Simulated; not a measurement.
# Cd2Cu2F8, PBE: a self-consistent calculation at fixed positions

Program: an electronic-structure code (development build), plane waves with its own PAW datasets. The cell matches entry 4030528 of the Crystallography Open Database, at 0.975 times its volume per atom.

## Input

Lengths are in Å, energies in eV and positions fractional. Keys for the starting density, mixing and convergence are left out.

```yaml
crystal:
  lattice:
    - [0.0, 5.283023, 0.0]
    - [5.283023, 0.0, 0.0]
    - [2.641512, 2.641512, -5.116441]
  atoms:
    - { symbol: Cd, position: [0.25, 0.25, 0.5] }
    - { symbol: Cd, position: [0.75, 0.75, 0.5] }
    - { symbol: Cu, position: [0.5, 0.0, 0.0] }
    - { symbol: Cu, position: [0.0, 0.5, 0.0] }
    - { symbol: F, position: [0.8101, 0.3101, 0.746] }
    - { symbol: F, position: [0.3101, 0.4439, 0.746] }
    - { symbol: F, position: [0.4439, 0.9439, 0.746] }
    - { symbol: F, position: [0.9439, 0.8101, 0.746] }
    - { symbol: F, position: [0.6899, 0.5561, 0.254] }
    - { symbol: F, position: [0.1899, 0.6899, 0.254] }
    - { symbol: F, position: [0.0561, 0.1899, 0.254] }
    - { symbol: F, position: [0.5561, 0.0561, 0.254] }
kpoints:
  mp_grid: { grid: [4, 4, 4], shift: [0.0, 0.0, 0.0] }
magnetization:
  spin_polarized: false
scf:
  occupations: { method: fermi_dirac }
  lower_state_search: "off"
hamiltonian:
  pseudopotentials: { kind: paw }
  xc: pbe
basis:
  ecutwfc: 420
```

## Result

- Free energy: -36225.3794 eV per cell, -3018.7816 eV per atom (its zero depends on the PAW datasets)
- Energy extrapolated to zero smearing: -36225.2561 eV per cell
- Valence electrons: 134
- k-points at the start of the run: 13
- Spin: not polarised

Electrons near each atom are the smooth valence density's integral over a sphere (radii in Å: Cd 1.40, Cu 1.40, F 0.96). The spheres may overlap, only waves up to 11 Å⁻¹ are summed, and the values aren't ionic charges.

| Atom | Electrons |
|---|---|
| Cd 1 | 18.64 |
| Cd 2 | 18.64 |
| Cu 3 | 19.11 |
| Cu 4 | 19.11 |
| F 5 | 6.71 |
| F 6 | 6.71 |
| F 7 | 6.71 |
| F 8 | 6.71 |
| F 9 | 6.71 |
| F 10 | 6.71 |
| F 11 | 6.71 |
| F 12 | 6.71 |

Long-wave Fourier components of the smooth valence density, as its integral over the cell times exp(-iG·r), in electrons:

| h k l | d, Å | Re | Im |
|---|---|---|---|
| 0 0 1 | 5.116 | -1.43 | 0.00 |
| 1 1 1 | 3.736 | -9.03 | 0.00 |
| 1 -1 0 | 3.736 | -9.03 | 0.00 |
| 1 -1 1 | 3.017 | -55.7 | 0.00 |
| 1 1 0 | 3.017 | -55.7 | 0.00 |
| 1 1 2 | 3.017 | -55.7 | 0.00 |
| 1 -1 -1 | 3.017 | -55.7 | 0.00 |
| 0 2 1 | 2.642 | 24.6 | 0.00 |
| 2 0 1 | 2.642 | 24.6 | 0.00 |
| 0 0 2 | 2.558 | 11.1 | 0.00 |
| 0 2 0 | 2.347 | 3.70 | 0.00 |
| 0 2 2 | 2.347 | 3.70 | 0.00 |
| 2 0 0 | 2.347 | 3.70 | 0.00 |
| 2 0 2 | 2.347 | 3.70 | 0.00 |

This state isn't known to be the ground state.
